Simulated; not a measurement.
# YbBi2Mg2, PBE: a self-consistent calculation at fixed positions

Program: an electronic-structure code (development build), plane waves with its own PAW datasets. The cell matches entry 4326720 of the Crystallography Open Database, at 1.016 times its volume per atom.

## Input

Lengths are in Å, energies in eV and positions fractional. Keys for the starting density, mixing and convergence are left out.

```yaml
crystal:
  lattice:
    - [2.375115, 4.113818, 0.0]
    - [-2.375115, 4.113818, 0.0]
    - [0.0, 0.0, 7.684824]
  atoms:
    - { symbol: Yb, position: [0.0, 0.0, 0.0] }
    - { symbol: Bi, position: [0.6667, 0.6666, 0.24119] }
    - { symbol: Bi, position: [0.3333, 0.3334, 0.75881] }
    - { symbol: Mg, position: [0.6667, 0.6666, 0.6308] }
    - { symbol: Mg, position: [0.3333, 0.3334, 0.3692] }
kpoints:
  mp_grid: { grid: [5, 5, 3], shift: [0.0, 0.0, 0.0] }
magnetization:
  spin_polarized: false
scf:
  occupations: { method: fermi_dirac }
  lower_state_search: "off"
hamiltonian:
  pseudopotentials: { kind: paw }
  xc: pbe
basis:
  ecutwfc: 420
```

## Result

- Free energy: -42438.1985 eV per cell, -8487.6397 eV per atom (its zero depends on the PAW datasets)
- Energy extrapolated to zero smearing: -42438.1585 eV per cell
- Valence electrons: 74
- k-points at the start of the run: 24
- Spin: not polarised

Electrons near each atom are the smooth valence density's integral over a sphere (radii in Å: Yb 1.40, Bi 1.40, Mg 1.40). The spheres may overlap, only waves up to 11 Å⁻¹ are summed, and the values aren't ionic charges.

| Atom | Electrons |
|---|---|
| Yb 1 | 21.98 |
| Bi 2 | 13.05 |
| Bi 3 | 13.05 |
| Mg 4 | 8.87 |
| Mg 5 | 8.87 |

Long-wave Fourier components of the smooth valence density, as its integral over the cell times exp(-iG·r), in electrons:

| h k l | d, Å | Re | Im |
|---|---|---|---|
| 0 0 1 | 7.685 | 11.1 | 0.00 |
| 0 1 0 | 4.114 | 0.61 | 0.00 |
| 1 0 0 | 4.114 | 0.63 | 0.00 |
| 1 1 0 | 4.114 | 0.63 | 0.00 |
| 0 0 2 | 3.842 | -2.40 | 0.00 |
| 0 1 1 | 3.627 | 29.6 | 0.00 |
| 0 1 -1 | 3.627 | 16.0 | 0.00 |
| 1 0 1 | 3.627 | 29.6 | 0.00 |
| 1 0 -1 | 3.627 | 16.0 | 0.00 |
| 1 1 1 | 3.627 | 16.0 | 0.00 |
| 1 1 -1 | 3.627 | 29.6 | 0.00 |
| 0 1 2 | 2.808 | 36.8 | 0.00 |
| 0 1 -2 | 2.808 | 10.4 | 0.00 |
| 1 1 2 | 2.808 | 10.4 | 0.00 |

This state isn't known to be the ground state.
